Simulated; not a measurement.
# NaSr2ReO6, PBE: a self-consistent calculation at fixed positions

Program: an electronic-structure code (development build), plane waves with its own PAW datasets. The cell is a known structure type with other elements put in, at an estimated volume. It was generated, and needn't be a real material.

## Input

Lengths are in Å, energies in eV and positions fractional. Keys for the starting density, mixing and convergence are left out.

```yaml
crystal:
  lattice:
    - [0.0, 4.014995, 4.014995]
    - [4.014995, 0.0, 4.014995]
    - [4.014995, 4.014995, 0.0]
  atoms:
    - { symbol: Na, position: [0.5, 0.5, 0.5] }
    - { symbol: Sr, position: [0.25, 0.25, 0.25] }
    - { symbol: Sr, position: [0.75, 0.75, 0.75] }
    - { symbol: Re, position: [0.0, 0.0, 0.0] }
    - { symbol: O, position: [0.776, 0.224, 0.224] }
    - { symbol: O, position: [0.224, 0.776, 0.224] }
    - { symbol: O, position: [0.224, 0.776, 0.776] }
    - { symbol: O, position: [0.776, 0.224, 0.776] }
    - { symbol: O, position: [0.224, 0.224, 0.776] }
    - { symbol: O, position: [0.776, 0.776, 0.224] }
kpoints:
  mp_grid: { grid: [4, 4, 4], shift: [0.0, 0.0, 0.0] }
magnetization:
  spin_polarized: true
  magnetic_field: -5.11
scf:
  occupations: { method: tetrahedron }
hamiltonian:
  pseudopotentials: { kind: paw }
  xc: pbe
basis:
  ecutwfc: 420
```

## Result

- Free energy: -22854.3518 eV per cell, -2285.4352 eV per atom (its zero depends on the PAW datasets)
- Valence electrons: 80
- k-points at the start of the run: 8
- Spin: collinear, with every site's spin moment under 0.01 μB

Electrons near each atom are the smooth valence density's integral over a sphere (radii in Å: Na 1.40, Sr 1.40, Re 1.40, O 0.95). The spheres may overlap, only waves up to 11 Å⁻¹ are summed, and the values aren't ionic charges.

| Atom | Electrons |
|---|---|
| Na 1 | 8.81 |
| Sr 2 | 7.98 |
| Sr 3 | 7.98 |
| Re 4 | 16.21 |
| O 5 | 5.82 |
| O 6 | 5.82 |
| O 7 | 5.82 |
| O 8 | 5.82 |
| O 9 | 5.82 |
| O 10 | 5.82 |

Long-wave Fourier components of the smooth valence density, as its integral over the cell times exp(-iG·r), in electrons:

| h k l | d, Å | Re | Im |
|---|---|---|---|
| 0 0 1 | 4.636 | 8.55 | 0.00 |
| 0 1 0 | 4.636 | 8.55 | 0.00 |
| 1 0 0 | 4.636 | 8.55 | 0.00 |
| 1 1 1 | 4.636 | 8.55 | 0.00 |
| 0 1 1 | 4.015 | 16.3 | 0.00 |
| 1 0 1 | 4.015 | 16.3 | 0.00 |
| 1 1 0 | 4.015 | 16.3 | 0.00 |
| 1 2 1 | 2.839 | 14.8 | 0.00 |
| 2 1 1 | 2.839 | 14.8 | 0.00 |
| 0 1 -1 | 2.839 | 14.8 | 0.00 |
| 1 0 -1 | 2.839 | 14.8 | 0.00 |
| 1 1 2 | 2.839 | 14.8 | 0.00 |
| 1 -1 0 | 2.839 | 14.8 | 0.00 |
| 0 1 2 | 2.421 | -1.02 | 0.00 |

This state isn't known to be the ground state.
